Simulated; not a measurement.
# InN2Ba2Sb2Li2, PBE: a self-consistent calculation at fixed positions

Program: an electronic-structure code (development build), plane waves with its own PAW datasets. The cell is a stack of two films. It was generated, and needn't be a real material.

## Input

Lengths are in Å, energies in eV and positions fractional. Keys for the starting density, mixing and convergence are left out.

```yaml
crystal:
  lattice:
    - [4.578596, 9.3e-05, 0.005512]
    - [-2.289218, 3.972219, -0.015404]
    - [0.017157, -0.045458, 14.249122]
  atoms:
    - { symbol: In, position: [0.247114, 0.238516, 0.191339] }
    - { symbol: "N", position: [0.217539, 0.210685, 0.022647] }
    - { symbol: "N", position: [0.878666, 0.541894, 0.134383] }
    - { symbol: Ba, position: [0.131461, 0.9438, 0.519696] }
    - { symbol: Ba, position: [0.150416, 0.937755, 0.872948] }
    - { symbol: Sb, position: [0.816419, 0.270458, 0.697951] }
    - { symbol: Sb, position: [0.474826, 0.593908, 0.343493] }
    - { symbol: Li, position: [0.459277, 0.589859, 0.695522] }
    - { symbol: Li, position: [0.801422, 0.276335, 0.33727] }
kpoints:
  mp_grid: { grid: [5, 5, 2], shift: [0.0, 0.0, 0.0] }
magnetization:
  spin_polarized: false
scf:
  occupations: { method: gaussian, width: 0.2532 }
  lower_state_search: "off"
hamiltonian:
  pseudopotentials: { kind: paw }
  xc: pbe
basis:
  ecutwfc: 420
```

## Result

- Free energy: -31639.8094 eV per cell, -3515.5344 eV per atom (its zero depends on the PAW datasets)
- Energy extrapolated to zero smearing: -31639.6561 eV per cell
- Valence electrons: 79
- k-points at the start of the run: 26
- Spin: not polarised

Electrons near each atom are the smooth valence density's integral over a sphere (radii in Å: In 1.40, N 1.02, Ba 1.40, Sb 1.40, Li 1.40). The spheres may overlap, only waves up to 11 Å⁻¹ are summed, and the values aren't ionic charges.

| Atom | Electrons |
|---|---|
| In 1 | 11.29 |
| N 2 | 4.37 |
| N 3 | 4.20 |
| Ba 4 | 7.35 |
| Ba 5 | 7.41 |
| Sb 6 | 13.23 |
| Sb 7 | 13.26 |
| Li 8 | 2.87 |
| Li 9 | 2.85 |

Long-wave Fourier components of the smooth valence density, as its integral over the cell times exp(-iG·r), in electrons:

| h k l | d, Å | Re | Im |
|---|---|---|---|
| 0 0 1 | 14.249 | -5.28 | -6.34 |
| 0 0 2 | 7.124 | -16.3 | -3.05 |
| 0 0 3 | 4.750 | 7.52 | -4.02 |
| 0 1 0 | 3.972 | -5.24 | -14.1 |
| 1 0 0 | 3.967 | 2.81 | -8.60 |
| 1 -1 0 | 3.967 | 11.1 | -1.53 |
| 0 1 -1 | 3.833 | 0.95 | -16.6 |
| 1 -1 1 | 3.827 | 7.33 | -26.5 |
| 1 0 -1 | 3.823 | 18.2 | -18.0 |
| 1 0 1 | 3.821 | -5.74 | 2.95 |
| 0 1 1 | 3.820 | 5.96 | 4.76 |
| 1 -1 -1 | 3.816 | 1.31 | 12.3 |
| 0 0 4 | 3.562 | -5.34 | 7.85 |
| 0 1 -2 | 3.479 | 26.0 | 10.0 |

This state isn't known to be the ground state.
